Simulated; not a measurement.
# Zr4N4Se2, r2SCAN: a self-consistent calculation at fixed positions

Program: an electronic-structure code (development build), plane waves with its own PAW datasets. The cell is a known structure type with other elements put in, at an estimated volume. It was generated, and needn't be a real material.

## Input

Lengths are in Å, energies in eV and positions fractional. Keys for the starting density, mixing and convergence are left out.

```yaml
crystal:
  lattice:
    - [3.703463, 0.0, 0.0]
    - [-1.851731, 3.207295, 0.0]
    - [0.0, 0.0, 13.146216]
  atoms:
    - { symbol: Zr, position: [0.3333, 0.6667, 0.8975] }
    - { symbol: Zr, position: [0.6666, 0.3333, 0.3975] }
    - { symbol: Zr, position: [0.3333, 0.6667, 0.6025] }
    - { symbol: Zr, position: [0.6667, 0.3334, 0.1025] }
    - { symbol: "N", position: [0.3333, 0.6667, 0.0809] }
    - { symbol: "N", position: [0.6666, 0.3333, 0.5809] }
    - { symbol: "N", position: [0.3333, 0.6667, 0.4191] }
    - { symbol: "N", position: [0.6667, 0.3334, 0.9191] }
    - { symbol: Se, position: [0.0, 0.0, 0.25] }
    - { symbol: Se, position: [0.0, 0.0, 0.75] }
kpoints:
  mp_grid: { grid: [6, 6, 2], shift: [0.0, 0.0, 0.0] }
magnetization:
  spin_polarized: false
scf:
  occupations: { method: fermi_dirac, width: 0.0143 }
  lower_state_search: "off"
hamiltonian:
  pseudopotentials: { kind: paw }
  xc: r2scan
basis:
  ecutwfc: 500
```

## Result

- Free energy: -29293.4698 eV per cell, -2929.3470 eV per atom (its zero depends on the PAW datasets)
- Energy extrapolated to zero smearing: -29293.4698 eV per cell
- Valence electrons: 100
- k-points at the start of the run: 26
- Spin: not polarised

Electrons near each atom are the smooth valence density's integral over a sphere (radii in Å: Zr 1.40, N 1.02, Se 1.40). The spheres may overlap, only waves up to 11 Å⁻¹ are summed, and the values aren't ionic charges.

| Atom | Electrons |
|---|---|
| Zr 1 | 10.09 |
| Zr 2 | 10.09 |
| Zr 3 | 10.09 |
| Zr 4 | 10.09 |
| N 5 | 4.98 |
| N 6 | 4.98 |
| N 7 | 4.98 |
| N 8 | 4.98 |
| Se 9 | 15.28 |
| Se 10 | 15.28 |

Long-wave Fourier components of the smooth valence density, as its integral over the cell times exp(-iG·r), in electrons:

| h k l | d, Å | Re | Im |
|---|---|---|---|
| 0 0 2 | 6.573 | -8.33 | 0.00 |
| 0 0 4 | 3.287 | -5.25 | 0.00 |
| 1 0 0 | 3.207 | 2.68 | 0.00 |
| 0 1 0 | 3.207 | 2.68 | 0.00 |
| 1 -1 0 | 3.207 | 2.68 | -0.01 |
| 1 0 1 | 3.116 | 6.53 | 0.00 |
| 1 0 -1 | 3.116 | -6.51 | 0.00 |
| 0 1 1 | 3.116 | -6.53 | 0.00 |
| 0 1 -1 | 3.116 | 6.51 | 0.00 |
| 1 -1 1 | 3.116 | -6.52 | 0.00 |
| 1 -1 -1 | 3.116 | 6.52 | 0.00 |
| 0 1 2 | 2.882 | -28.2 | 0.00 |
| 0 1 -2 | 2.882 | -28.2 | 0.00 |
| 1 0 2 | 2.882 | -28.2 | 0.00 |

This state isn't known to be the ground state.
